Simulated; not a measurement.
# Na8F7N, PBE: a self-consistent calculation at fixed positions

Program: an electronic-structure code (development build), plane waves with its own PAW datasets. The cell is a crystal's, with a point defect. It was generated, and needn't be a real material.

## Input

Lengths are in Å, energies in eV and positions fractional. Keys for the starting density, mixing and convergence are left out.

```yaml
crystal:
  lattice:
    - [0.0, 4.64191153, 4.64191153]
    - [4.64191153, 0.0, 4.64191153]
    - [4.64191153, 4.64191153, 0.0]
  atoms:
    - { symbol: Na, position: [0.0, 0.0, 0.0] }
    - { symbol: Na, position: [0.0, 0.0, 0.5] }
    - { symbol: Na, position: [0.0, 0.5, 0.0] }
    - { symbol: Na, position: [0.0, 0.5, 0.5] }
    - { symbol: Na, position: [0.5, 0.0, 0.0] }
    - { symbol: Na, position: [0.5, 0.0, 0.5] }
    - { symbol: Na, position: [0.5, 0.5, 0.0] }
    - { symbol: Na, position: [0.5, 0.5, 0.5] }
    - { symbol: F, position: [0.25, 0.25, 0.25] }
    - { symbol: F, position: [0.25, 0.25, 0.75] }
    - { symbol: F, position: [0.25, 0.75, 0.25] }
    - { symbol: F, position: [0.25, 0.75, 0.75] }
    - { symbol: F, position: [0.75, 0.25, 0.25] }
    - { symbol: F, position: [0.75, 0.25, 0.75] }
    - { symbol: F, position: [0.75, 0.75, 0.25] }
    - { symbol: "N", position: [0.75, 0.75, 0.75], spin: 1.0 }
kpoints:
  mp_grid: { grid: [4, 4, 4], shift: [0.0, 0.0, 0.0] }
magnetization:
  spin_polarized: true
scf:
  occupations: { method: fermi_dirac, width: 0.0243 }
hamiltonian:
  pseudopotentials: { kind: paw }
  xc: pbe
basis:
  ecutwfc: 420
total_charge: -1
```

## Result

- Free energy: -17943.6668 eV per cell, -1121.4792 eV per atom (its zero depends on the PAW datasets)
- Energy extrapolated to zero smearing: -17943.6666 eV per cell
- Valence electrons: 127
- k-points at the start of the run: 36 (the crystal's symmetry wasn't imposed)
- Spin: collinear
- Total spin moment of the cell: about 1.0 μB

Electrons near each atom are the smooth valence density's integral over a sphere (radii in Å: Na 1.40, F 0.96, N 1.02). The spheres may overlap, only waves up to 11 Å⁻¹ are summed, and the values aren't ionic charges. The spin moments are the program's own, from other spheres that don't overlap.

| Atom | Electrons | Spin moment, μB |
|---|---|---|
| Na 1 | 8.46 | 0.00 |
| Na 2 | 8.53 | 0.01 |
| Na 3 | 8.53 | 0.01 |
| Na 4 | 8.56 | 0.00 |
| Na 5 | 8.56 | 0.00 |
| Na 6 | 8.53 | 0.01 |
| Na 7 | 8.53 | 0.01 |
| Na 8 | 8.46 | 0.00 |
| F 9 | 6.74 | 0.00 |
| F 10 | 6.73 | 0.00 |
| F 11 | 6.73 | 0.00 |
| F 12 | 6.73 | 0.01 |
| F 13 | 6.74 | 0.00 |
| F 14 | 6.73 | 0.00 |
| F 15 | 6.73 | 0.00 |
| N 16 | 4.63 | 0.73 |

Long-wave Fourier components of the smooth valence density, as its integral over the cell times exp(-iG·r), in electrons:

| h k l | d, Å | Re | Im |
|---|---|---|---|
| 0 0 1 | 5.360 | 0.00 | -1.78 |
| 0 1 0 | 5.360 | 0.00 | -1.78 |
| 1 0 0 | 5.360 | 0.00 | -1.63 |
| 1 1 1 | 5.360 | 0.00 | 1.64 |
| 0 1 1 | 4.642 | 1.87 | 0.00 |
| 1 0 1 | 4.642 | 1.75 | 0.00 |
| 1 1 0 | 4.642 | 1.75 | 0.00 |
| 0 1 -1 | 3.282 | -2.16 | 0.00 |
| 1 0 -1 | 3.282 | -2.04 | 0.00 |
| 1 1 2 | 3.282 | -2.05 | 0.00 |
| 1 2 1 | 3.282 | -2.05 | 0.00 |
| 1 -1 0 | 3.282 | -2.04 | 0.00 |
| 2 1 1 | 3.282 | -1.76 | 0.00 |
| 0 1 2 | 2.799 | 0.00 | 2.23 |

This state isn't known to be the ground state.
